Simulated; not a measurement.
# SnAuMgP2Ni2Eu, r2SCAN +U: a self-consistent calculation at fixed positions

Program: an electronic-structure code (development build), plane waves with its own PAW datasets. The cell is a stack of two films. It was generated, and needn't be a real material.

## Input

Lengths are in Å, energies in eV and positions fractional. Keys for the starting density, mixing and convergence are left out.

```yaml
crystal:
  lattice:
    - [4.282463, 0.030976, -0.01246]
    - [2.174338, 4.584469, 0.002426]
    - [-0.024521, 0.01594, 8.487971]
  atoms:
    - { symbol: Sn, position: [0.656825, 0.98173, 0.105189] }
    - { symbol: Au, position: [0.986912, 0.303542, 0.206563] }
    - { symbol: Mg, position: [0.307551, 0.653347, 0.307231] }
    - { symbol: P, position: [0.950562, 0.68248, 0.86886] }
    - { symbol: P, position: [0.304769, 0.977289, 0.533704] }
    - { symbol: Ni, position: [0.927143, 0.745183, 0.584779], spin: 2.0 }
    - { symbol: Ni, position: [0.332839, 0.892115, 0.802936], spin: 2.0 }
    - { symbol: Eu, position: [0.646363, 0.325977, 0.69832], spin: 7.0 }
kpoints:
  mp_grid: { grid: [5, 4, 2], shift: [0.5, 0.0, 0.0] }
magnetization:
  spin_polarized: true
scf:
  occupations: { method: gaussian, width: 0.2399 }
hamiltonian:
  pseudopotentials: { kind: paw }
  xc: r2scan
  hubbard:
    projectors: all-electron-ortho-atomic
    sites:
      - { species: Eu, l: f, u: 6.35, j: 0.43 }
      - { species: Ni, l: d, u: 6.84, j: 0.76 }
basis:
  ecutwfc: 500
```

## Result

- Free energy: -43115.8318 eV per cell, -5389.4790 eV per atom (its zero depends on the PAW datasets)
- Energy extrapolated to zero smearing: -43115.8170 eV per cell
- Valence electrons: 106
- k-points at the start of the run: 22
- Spin: collinear
- Total spin moment of the cell: about 8.8 μB

Electrons near each atom are the smooth valence density's integral over a sphere (radii in Å: Sn 1.40, Au 1.40, Mg 1.40, P 1.39, Ni 1.38, Eu 1.40). The spheres may overlap, only waves up to 11 Å⁻¹ are summed, and the values aren't ionic charges. The spin moments are the program's own, from other spheres that don't overlap.

| Atom | Electrons | Spin moment, μB |
|---|---|---|
| Sn 1 | 12.25 | 0.00 |
| Au 2 | 17.87 | -0.01 |
| Mg 3 | 8.92 | 0.00 |
| P 4 | 4.65 | -0.08 |
| P 5 | 4.64 | -0.08 |
| Ni 6 | 17.55 | 0.92 |
| Ni 7 | 17.66 | 0.89 |
| Eu 8 | 14.95 | 6.84 |

Long-wave Fourier components of the smooth valence density, as its integral over the cell times exp(-iG·r), in electrons:

| h k l | d, Å | Re | Im |
|---|---|---|---|
| 0 0 1 | 8.488 | -3.90 | 10.2 |
| 0 1 0 | 4.569 | 8.69 | 11.3 |
| 0 0 2 | 4.244 | -28.2 | -22.1 |
| 0 1 1 | 4.029 | -4.52 | -2.10 |
| 0 1 -1 | 4.016 | 25.4 | -18.4 |
| 1 1 0 | 3.899 | 2.21 | -4.59 |
| 1 0 0 | 3.856 | 6.52 | 3.18 |
| 1 1 -1 | 3.548 | -3.73 | -19.2 |
| 1 1 1 | 3.538 | -7.60 | -3.54 |
| 1 0 -1 | 3.520 | -8.04 | 11.3 |
| 1 0 1 | 3.502 | -9.10 | -13.1 |
| 0 1 2 | 3.115 | -3.86 | 12.2 |
| 0 1 -2 | 3.103 | 14.6 | 13.1 |
| 1 1 -2 | 2.877 | -32.8 | 11.9 |

This state isn't known to be the ground state.
